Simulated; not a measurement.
# Ni4As4S4, a composed functional +U: a self-consistent calculation at fixed positions

Program: an electronic-structure code (development build), plane waves with its own PAW datasets. The cell matches entry 9012258 of the Crystallography Open Database, at 1.048 times its volume per atom.

## Input

Lengths are in Å, energies in eV and positions fractional. Keys for the starting density, mixing and convergence are left out.

```yaml
crystal:
  lattice:
    - [5.778958, 0.0, 0.0]
    - [0.0, 5.778958, 0.0]
    - [0.0, 0.0, 5.778958]
  atoms:
    - { symbol: Ni, position: [0.9944, 0.9944, 0.9944] }
    - { symbol: Ni, position: [0.5056, 0.0056, 0.4944] }
    - { symbol: Ni, position: [0.4944, 0.5056, 0.0056] }
    - { symbol: Ni, position: [0.0056, 0.4944, 0.5056] }
    - { symbol: As, position: [0.6182, 0.6182, 0.6182] }
    - { symbol: As, position: [0.8818, 0.3818, 0.1182] }
    - { symbol: As, position: [0.1182, 0.8818, 0.3818] }
    - { symbol: As, position: [0.3818, 0.1182, 0.8818] }
    - { symbol: S, position: [0.3849, 0.3849, 0.3849] }
    - { symbol: S, position: [0.1151, 0.6151, 0.8849] }
    - { symbol: S, position: [0.8849, 0.1151, 0.6151] }
    - { symbol: S, position: [0.6151, 0.8849, 0.1151] }
kpoints:
  mp_grid: { grid: [3, 3, 3], shift: [0.5, 0.5, 0.5] }
magnetization:
  spin_polarized: false
scf:
  occupations: { method: fermi_dirac }
  lower_state_search: "off"
hamiltonian:
  pseudopotentials: { kind: paw }
  xc: { exchange: slater, correlation: lda }
  hubbard:
    projectors: all-electron-ortho-atomic
    sites: [{ species: Ni, l: d, u: 6.98, j: 0.52 }]
basis:
  ecutwfc: 420
```

## Result

- Free energy: -45659.0126 eV per cell, -3804.9177 eV per atom (its zero depends on the PAW datasets)
- Energy extrapolated to zero smearing: -45658.8869 eV per cell
- Valence electrons: 156
- k-points at the start of the run: 4
- Spin: not polarised

Electrons near each atom are the smooth valence density's integral over a sphere (radii in Å: Ni 1.38, As 1.40, S 1.32). The spheres may overlap, only waves up to 11 Å⁻¹ are summed, and the values aren't ionic charges.

| Atom | Electrons |
|---|---|
| Ni 1 | 17.91 |
| Ni 2 | 17.91 |
| Ni 3 | 17.91 |
| Ni 4 | 17.91 |
| As 5 | 14.00 |
| As 6 | 14.00 |
| As 7 | 14.00 |
| As 8 | 14.00 |
| S 9 | 5.32 |
| S 10 | 5.32 |
| S 11 | 5.32 |
| S 12 | 5.32 |

Eigenvalues of the Hubbard occupation matrices (for one spin):

- Ni 1 3d: 0.79 0.79 0.97 0.97 0.97
- Ni 2 3d: 0.79 0.79 0.97 0.97 0.97
- Ni 3 3d: 0.79 0.79 0.97 0.97 0.97
- Ni 4 3d: 0.79 0.79 0.97 0.97 0.97

Long-wave Fourier components of the smooth valence density, as its integral over the cell times exp(-iG·r), in electrons:

| h k l | d, Å | Re | Im |
|---|---|---|---|
| 0 1 1 | 4.086 | 0.00 | -13.8 |
| 0 1 -1 | 4.086 | 0.00 | -13.8 |
| 1 0 1 | 4.086 | 0.00 | -13.8 |
| 1 0 -1 | 4.086 | 0.00 | 13.8 |
| 1 1 0 | 4.086 | 0.00 | -13.8 |
| 1 -1 0 | 4.086 | 0.00 | -13.8 |
| 1 1 1 | 3.337 | 35.2 | -9.69 |
| 1 1 -1 | 3.337 | 35.2 | 9.69 |
| 1 -1 1 | 3.337 | 35.2 | 9.69 |
| 1 -1 -1 | 3.337 | 35.2 | -9.69 |
| 0 0 2 | 2.889 | 58.2 | 0.00 |
| 0 2 0 | 2.889 | 58.2 | 0.00 |
| 2 0 0 | 2.889 | 58.2 | 0.00 |
| 0 1 2 | 2.584 | 0.00 | 24.1 |

This state isn't known to be the ground state.
